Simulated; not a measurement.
# K2Ge2S2, PBE: a self-consistent calculation at fixed positions

Program: an electronic-structure code (development build), plane waves with its own PAW datasets. The cell is a known structure type with other elements put in, at an estimated volume. It was generated, and needn't be a real material.

## Input

Lengths are in Å, energies in eV and positions fractional. Keys for the starting density, mixing and convergence are left out.

```yaml
crystal:
  lattice:
    - [2.704892, 4.685006, 0.0]
    - [-2.704892, 4.685006, 0.0]
    - [0.0, 0.0, 8.884569]
  atoms:
    - { symbol: K, position: [0.0, 0.0, 0.0] }
    - { symbol: K, position: [0.0, 0.0, 0.5] }
    - { symbol: Ge, position: [0.6667, 0.6666, 0.25] }
    - { symbol: Ge, position: [0.3334, 0.3333, 0.75] }
    - { symbol: S, position: [0.3333, 0.3334, 0.25] }
    - { symbol: S, position: [0.6666, 0.6667, 0.75] }
kpoints:
  mp_grid: { grid: [4, 4, 2], shift: [0.0, 0.0, 0.0] }
magnetization:
  spin_polarized: false
scf:
  occupations: { method: gaussian, width: 0.0529 }
  lower_state_search: "off"
hamiltonian:
  pseudopotentials: { kind: paw }
  xc: pbe
basis:
  ecutwfc: 420
```

## Result

- Free energy: -13468.9730 eV per cell, -2244.8288 eV per atom (its zero depends on the PAW datasets)
- Energy extrapolated to zero smearing: -13468.9669 eV per cell
- Valence electrons: 58
- k-points at the start of the run: 14
- Spin: not polarised

Electrons near each atom are the smooth valence density's integral over a sphere (radii in Å: K 1.40, Ge 1.40, S 1.32). The spheres may overlap, only waves up to 11 Å⁻¹ are summed, and the values aren't ionic charges.

| Atom | Electrons |
|---|---|
| K 1 | 7.76 |
| K 2 | 7.76 |
| Ge 3 | 12.34 |
| Ge 4 | 12.34 |
| S 5 | 5.01 |
| S 6 | 5.01 |

Long-wave Fourier components of the smooth valence density, as its integral over the cell times exp(-iG·r), in electrons:

| h k l | d, Å | Re | Im |
|---|---|---|---|
| 0 1 0 | 4.685 | -2.80 | 0.00 |
| 1 0 0 | 4.685 | -2.80 | 0.00 |
| 1 1 0 | 4.685 | -2.79 | 0.00 |
| 0 0 2 | 4.442 | -17.7 | 0.00 |
| 0 1 1 | 4.144 | 12.3 | 0.01 |
| 0 1 -1 | 4.144 | -12.3 | -0.01 |
| 1 0 1 | 4.144 | 12.3 | -0.01 |
| 1 0 -1 | 4.144 | -12.3 | 0.01 |
| 1 1 1 | 4.144 | -12.3 | 0.00 |
| 1 1 -1 | 4.144 | 12.3 | 0.00 |
| 0 1 2 | 3.224 | 23.5 | 0.00 |
| 0 1 -2 | 3.224 | 23.5 | 0.00 |
| 1 0 2 | 3.224 | 23.5 | 0.00 |
| 1 0 -2 | 3.224 | 23.5 | 0.00 |

This state isn't known to be the ground state.
